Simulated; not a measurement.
# TbSe, PBE: a self-consistent calculation at fixed positions

Program: an electronic-structure code (development build), plane waves with its own PAW datasets. The cell is a known structure type with other elements put in, then strained and with its atoms displaced. It was generated, and needn't be a real material.

## Input

Lengths are in Å, energies in eV and positions fractional. Keys for the starting density, mixing and convergence are left out.

```yaml
crystal:
  lattice:
    - [0.038563, 2.968911, 2.988105]
    - [2.955197, 0.042741, 2.983927]
    - [3.04278, 3.052317, -0.044843]
  atoms:
    - { symbol: Tb, position: [0.028786, 0.944272, 0.025265] }
    - { symbol: Se, position: [0.390445, 0.583675, 0.474076] }
kpoints:
  mp_grid: { grid: [5, 5, 5], shift: [0.0, 0.5, 0.0] }
magnetization:
  spin_polarized: false
scf:
  occupations: { method: fermi_dirac }
  lower_state_search: "off"
hamiltonian:
  pseudopotentials: { kind: paw }
  xc: pbe
basis:
  ecutwfc: 420
```

## Result

- Free energy: -15410.9416 eV per cell, -7705.4708 eV per atom (its zero depends on the PAW datasets)
- Energy extrapolated to zero smearing: -15410.5265 eV per cell
- Valence electrons: 35
- k-points at the start of the run: 63
- Spin: not polarised

Electrons near each atom are the smooth valence density's integral over a sphere (radii in Å: Tb 1.40, Se 1.40). The spheres may overlap, only waves up to 11 Å⁻¹ are summed, and the values aren't ionic charges.

| Atom | Electrons |
|---|---|
| Tb 1 | 17.02 |
| Se 2 | 15.28 |

Long-wave Fourier components of the smooth valence density, as its integral over the cell times exp(-iG·r), in electrons:

| h k l | d, Å | Re | Im |
|---|---|---|---|
| 0 0 1 | 3.538 | 0.99 | -4.05 |
| 1 1 1 | 3.469 | 1.60 | -3.70 |
| 1 0 0 | 3.409 | 3.46 | -9.86 |
| 0 1 0 | 3.402 | 1.79 | 10.4 |
| 1 1 0 | 3.008 | 22.4 | 3.76 |
| 1 0 1 | 2.987 | 18.1 | 4.33 |
| 0 1 1 | 2.977 | 21.6 | -1.65 |
| 1 1 2 | 2.155 | 15.8 | 2.66 |
| 0 1 -1 | 2.134 | 13.7 | -1.14 |
| 1 0 -1 | 2.133 | 15.6 | 3.97 |
| 2 1 1 | 2.106 | 12.5 | 5.52 |
| 1 2 1 | 2.099 | 15.8 | 1.31 |
| 1 -1 0 | 2.066 | 9.78 | 3.39 |
| 1 1 -1 | 1.833 | -0.55 | 2.24 |

This state isn't known to be the ground state.
